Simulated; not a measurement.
# IrMn3N, a composed functional: a self-consistent calculation at fixed positions

Program: an electronic-structure code (development build), plane waves with its own PAW datasets. The cell is strained, with displaced atoms. It was generated, and needn't be a real material.

## Input

Lengths are in Å, energies in eV and positions fractional. Keys for the starting density, mixing and convergence are left out.

```yaml
crystal:
  lattice:
    - [3.950815, -0.000354, 8.0e-06]
    - [-0.000354, 3.950717, -0.000186]
    - [8.0e-06, -0.000186, 3.949468]
  atoms:
    - { symbol: Ir, position: [0.979979, 0.973599, 0.032727] }
    - { symbol: Mn, position: [0.016923, 0.541101, 0.468933] }
    - { symbol: Mn, position: [0.550107, 0.975166, 0.492533] }
    - { symbol: Mn, position: [0.455851, 0.496366, 0.933869] }
    - { symbol: "N", position: [0.503425, 0.561211, 0.484177] }
kpoints:
  mp_grid: { grid: [5, 5, 5], shift: [0.0, 0.0, 0.0] }
magnetization:
  spin_polarized: false
scf:
  occupations: { method: methfessel_paxton, width: 0.0425 }
  lower_state_search: "off"
hamiltonian:
  pseudopotentials: { kind: paw }
  xc:
    exchange: { pbe: { weight: 1.0, kappa: 0.937, mu: 0.129 } }
    correlation: { pbe: { weight: 1.0, beta: 0.0829 } }
basis:
  ecutwfc: 420
```

## Result

- Free energy: -23753.9707 eV per cell, -4750.7941 eV per atom (its zero depends on the PAW datasets)
- Energy extrapolated to zero smearing: -23753.9705 eV per cell
- Valence electrons: 67
- k-points at the start of the run: 63
- Spin: not polarised

Electrons near each atom are the smooth valence density's integral over a sphere (radii in Å: Ir 1.40, Mn 1.40, N 1.02). The spheres may overlap, only waves up to 11 Å⁻¹ are summed, and the values aren't ionic charges.

| Atom | Electrons |
|---|---|
| Ir 1 | 15.86 |
| Mn 2 | 15.05 |
| Mn 3 | 15.47 |
| Mn 4 | 15.01 |
| N 5 | 5.31 |

Long-wave Fourier components of the smooth valence density, as its integral over the cell times exp(-iG·r), in electrons:

| h k l | d, Å | Re | Im |
|---|---|---|---|
| 1 0 0 | 3.951 | -2.60 | 0.78 |
| 0 1 0 | 3.951 | -3.12 | 8.19 |
| 0 0 1 | 3.950 | -4.51 | -0.93 |
| 1 -1 0 | 2.794 | 3.02 | 6.29 |
| 1 1 0 | 2.793 | 2.01 | 9.45 |
| 0 1 -1 | 2.793 | 1.17 | 0.25 |
| 1 0 1 | 2.793 | 4.29 | -10.4 |
| 1 0 -1 | 2.793 | 1.71 | 3.47 |
| 0 1 1 | 2.793 | 3.34 | -8.17 |
| 1 -1 1 | 2.281 | 26.7 | 1.78 |
| 1 -1 -1 | 2.281 | 28.5 | -5.47 |
| 1 1 -1 | 2.281 | 27.7 | -2.60 |
| 1 1 1 | 2.280 | 27.6 | 4.58 |
| 2 0 0 | 1.975 | 26.6 | -0.73 |

This state isn't known to be the ground state.
